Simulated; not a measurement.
# SnMnSe6, r2SCAN: a self-consistent calculation at fixed positions

Program: an electronic-structure code (development build), plane waves with its own PAW datasets. The cell is a known structure type with other elements put in, then strained and with its atoms displaced. It was generated, and needn't be a real material.

## Input

Lengths are in Å, energies in eV and positions fractional. Keys for the starting density, mixing and convergence are left out.

```yaml
crystal:
  lattice:
    - [3.27582, 5.76101, 0.181628]
    - [-3.288898, 5.76856, 0.246011]
    - [-0.051717, -3.628147, 5.556656]
  atoms:
    - { symbol: Sn, position: [0.030637, 0.009694, 0.027188] }
    - { symbol: Mn, position: [0.550793, 0.411329, 0.448285] }
    - { symbol: Se, position: [0.472364, 0.790994, 0.26039] }
    - { symbol: Se, position: [0.025105, 0.431592, 0.237011] }
    - { symbol: Se, position: [0.828411, 0.99872, 0.303081] }
    - { symbol: Se, position: [0.572768, 0.214822, 0.726516] }
    - { symbol: Se, position: [0.964855, 0.606825, 0.752438] }
    - { symbol: Se, position: [0.198867, 0.030515, 0.795141] }
kpoints:
  mp_grid: { grid: [4, 4, 3], shift: [0.0, 0.5, 0.5] }
magnetization:
  spin_polarized: true
  magnetic_field: 10.58
scf:
  occupations: { method: fermi_dirac }
hamiltonian:
  pseudopotentials: { kind: paw }
  xc: r2scan
basis:
  ecutwfc: 500
```

## Result

- Free energy: -42808.9200 eV per cell, -5351.1150 eV per atom (its zero depends on the PAW datasets)
- Energy extrapolated to zero smearing: -42808.8082 eV per cell
- Valence electrons: 125
- k-points at the start of the run: 24
- Spin: collinear
- Total spin moment of the cell: about 2.2 μB

Electrons near each atom are the smooth valence density's integral over a sphere (radii in Å: Sn 1.40, Mn 1.40, Se 1.40). The spheres may overlap, only waves up to 11 Å⁻¹ are summed, and the values aren't ionic charges. The spin moments are the program's own, from other spheres that don't overlap.

| Atom | Electrons | Spin moment, μB |
|---|---|---|
| Sn 1 | 12.47 | 0.01 |
| Mn 2 | 13.76 | 4.16 |
| Se 3 | 14.82 | -0.38 |
| Se 4 | 14.84 | -0.15 |
| Se 5 | 14.87 | -0.21 |
| Se 6 | 14.80 | -0.45 |
| Se 7 | 14.76 | -0.24 |
| Se 8 | 14.90 | -0.15 |

Long-wave Fourier components of the smooth valence density, as its integral over the cell times exp(-iG·r), in electrons:

| h k l | d, Å | Re | Im |
|---|---|---|---|
| 0 0 1 | 5.686 | -3.30 | -5.96 |
| 0 1 0 | 5.500 | 11.1 | -7.42 |
| 1 0 0 | 5.438 | 11.0 | 5.57 |
| 1 1 -1 | 5.332 | 7.27 | -9.83 |
| 1 1 0 | 4.944 | 7.65 | 0.70 |
| 1 0 -1 | 4.695 | 13.5 | -15.2 |
| 0 1 -1 | 4.628 | 5.65 | 3.01 |
| 0 1 1 | 3.508 | 26.5 | 7.55 |
| 1 0 1 | 3.448 | 31.0 | -11.1 |
| 1 2 -1 | 3.313 | -20.1 | 6.77 |
| 1 1 -2 | 3.310 | 28.8 | -7.95 |
| 2 1 -1 | 3.310 | -12.5 | -0.90 |
| 1 -1 0 | 3.282 | -2.12 | -10.4 |
| 1 1 1 | 3.036 | -13.4 | -15.6 |

This state isn't known to be the ground state.
